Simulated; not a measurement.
# GaSiTe3, PBEsol: a self-consistent calculation at fixed positions

Program: an electronic-structure code (development build), plane waves with its own PAW datasets. The cell is a known structure type with other elements put in, at an estimated volume. It was generated, and needn't be a real material.

## Input

Lengths are in Å, energies in eV and positions fractional. Keys for the starting density, mixing and convergence are left out.

```yaml
crystal:
  lattice:
    - [3.481837, 6.030717, 0.0]
    - [-3.481837, 6.030717, 0.0]
    - [0.0, 0.0, 7.022025]
  atoms:
    - { symbol: Ga, position: [0.3333, 0.3334, 0.4999] }
    - { symbol: Si, position: [0.0, 0.0, 0.3382] }
    - { symbol: Te, position: [0.0, 0.6601, 0.23403] }
    - { symbol: Te, position: [0.3399, 0.0, 0.23403] }
    - { symbol: Te, position: [0.6601, 0.3399, 0.23403] }
kpoints:
  mp_grid: { grid: [3, 3, 3], shift: [0.0, 0.0, 0.0] }
magnetization:
  spin_polarized: false
scf:
  occupations: { method: fermi_dirac }
  lower_state_search: "off"
hamiltonian:
  pseudopotentials: { kind: paw }
  xc: pbesol
basis:
  ecutwfc: 420
```

## Result

- Free energy: -25067.0868 eV per cell, -5013.4174 eV per atom (its zero depends on the PAW datasets)
- Energy extrapolated to zero smearing: -25067.0085 eV per cell
- Valence electrons: 65
- k-points at the start of the run: 14
- Spin: not polarised

Electrons near each atom are the smooth valence density's integral over a sphere (radii in Å: Ga 1.40, Si 1.40, Te 1.40). The spheres may overlap, only waves up to 11 Å⁻¹ are summed, and the values aren't ionic charges.

| Atom | Electrons |
|---|---|
| Ga 1 | 11.64 |
| Si 2 | 3.27 |
| Te 3 | 14.04 |
| Te 4 | 14.04 |
| Te 5 | 14.04 |

Long-wave Fourier components of the smooth valence density, as its integral over the cell times exp(-iG·r), in electrons:

| h k l | d, Å | Re | Im |
|---|---|---|---|
| 0 0 1 | 7.022 | -9.24 | -45.3 |
| 0 1 0 | 6.031 | -3.97 | -10.0 |
| 1 0 0 | 6.031 | -3.96 | -10.0 |
| 1 1 0 | 6.031 | -3.96 | 10.0 |
| 0 1 1 | 4.575 | 4.25 | 8.27 |
| 0 1 -1 | 4.575 | 4.25 | 10.4 |
| 1 0 1 | 4.575 | 4.25 | 8.27 |
| 1 0 -1 | 4.575 | 4.25 | 10.4 |
| 1 1 1 | 4.575 | 4.25 | -10.4 |
| 1 1 -1 | 4.575 | 4.25 | -8.27 |
| 0 0 2 | 3.511 | -22.2 | -4.86 |
| 1 -1 0 | 3.482 | -4.60 | -27.3 |
| 1 2 0 | 3.482 | -4.60 | -27.4 |
| 2 1 0 | 3.482 | -4.60 | 27.3 |

This state isn't known to be the ground state.
